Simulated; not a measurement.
# Fe5Th, PBE: a self-consistent calculation at fixed positions

Program: an electronic-structure code (development build), plane waves with its own PAW datasets. The cell is disordered. It was generated, and needn't be a real material.

## Input

Lengths are in Å, energies in eV and positions fractional. Keys for the starting density, mixing and convergence are left out.

```yaml
crystal:
  lattice:
    - [4.908309, 0.150659, -0.980707]
    - [0.461363, 4.013839, -0.674018]
    - [0.979727, -0.217294, 5.01027]
  atoms:
    - { symbol: Fe, position: [0.359939, 0.141251, 0.13998] }
    - { symbol: Fe, position: [0.581839, 0.871691, 0.48232] }
    - { symbol: Fe, position: [0.712467, 0.658439, 0.99813] }
    - { symbol: Fe, position: [0.097713, 0.751339, 0.258007] }
    - { symbol: Fe, position: [0.824301, 0.301218, 0.391065] }
    - { symbol: Th, position: [0.252605, 0.493772, 0.716895] }
kpoints:
  mp_grid: { grid: [4, 5, 4], shift: [0.5, 0.5, 0.0] }
magnetization:
  spin_polarized: false
scf:
  occupations: { method: fermi_dirac }
  lower_state_search: "off"
hamiltonian:
  pseudopotentials: { kind: paw }
  xc: pbe
basis:
  ecutwfc: 420
```

## Result

- Free energy: -35631.4900 eV per cell, -5938.5817 eV per atom (its zero depends on the PAW datasets)
- Energy extrapolated to zero smearing: -35631.2072 eV per cell
- Valence electrons: 92
- k-points at the start of the run: 40
- Spin: not polarised

Electrons near each atom are the smooth valence density's integral over a sphere (radii in Å: Fe 1.40, Th 1.40). The spheres may overlap, only waves up to 11 Å⁻¹ are summed, and the values aren't ionic charges.

| Atom | Electrons |
|---|---|
| Fe 1 | 15.73 |
| Fe 2 | 15.78 |
| Fe 3 | 15.58 |
| Fe 4 | 15.88 |
| Fe 5 | 15.67 |
| Th 6 | 8.73 |

Long-wave Fourier components of the smooth valence density, as the integral over the cell of the density times exp(-iG·r), in electrons:

| h k l | d, Å | Re | Im |
|---|---|---|---|
| 0 0 1 | 5.023 | -4.16 | -27.5 |
| 1 0 0 | 4.931 | -6.75 | 6.47 |
| 0 1 0 | 3.967 | 0.10 | 10.7 |
| 1 0 1 | 3.567 | -3.98 | -13.8 |
| 1 0 -1 | 3.473 | 0.09 | -0.76 |
| 0 1 -1 | 3.434 | -4.75 | 13.3 |
| 1 1 0 | 3.393 | -16.7 | -6.17 |
| 1 1 -1 | 3.011 | -11.0 | 1.93 |
| 0 1 1 | 2.868 | -6.97 | -4.07 |
| 1 -1 0 | 2.857 | -7.30 | -7.83 |
| 1 -1 1 | 2.658 | 4.88 | -10.0 |
| 1 1 1 | 2.647 | -9.16 | -1.45 |
| 0 0 2 | 2.512 | 7.95 | 2.46 |
| 2 0 0 | 2.466 | -10.5 | -4.57 |

This state isn't known to be the ground state. Spin polarisation was switched off, and a magnetic state may lie much lower.
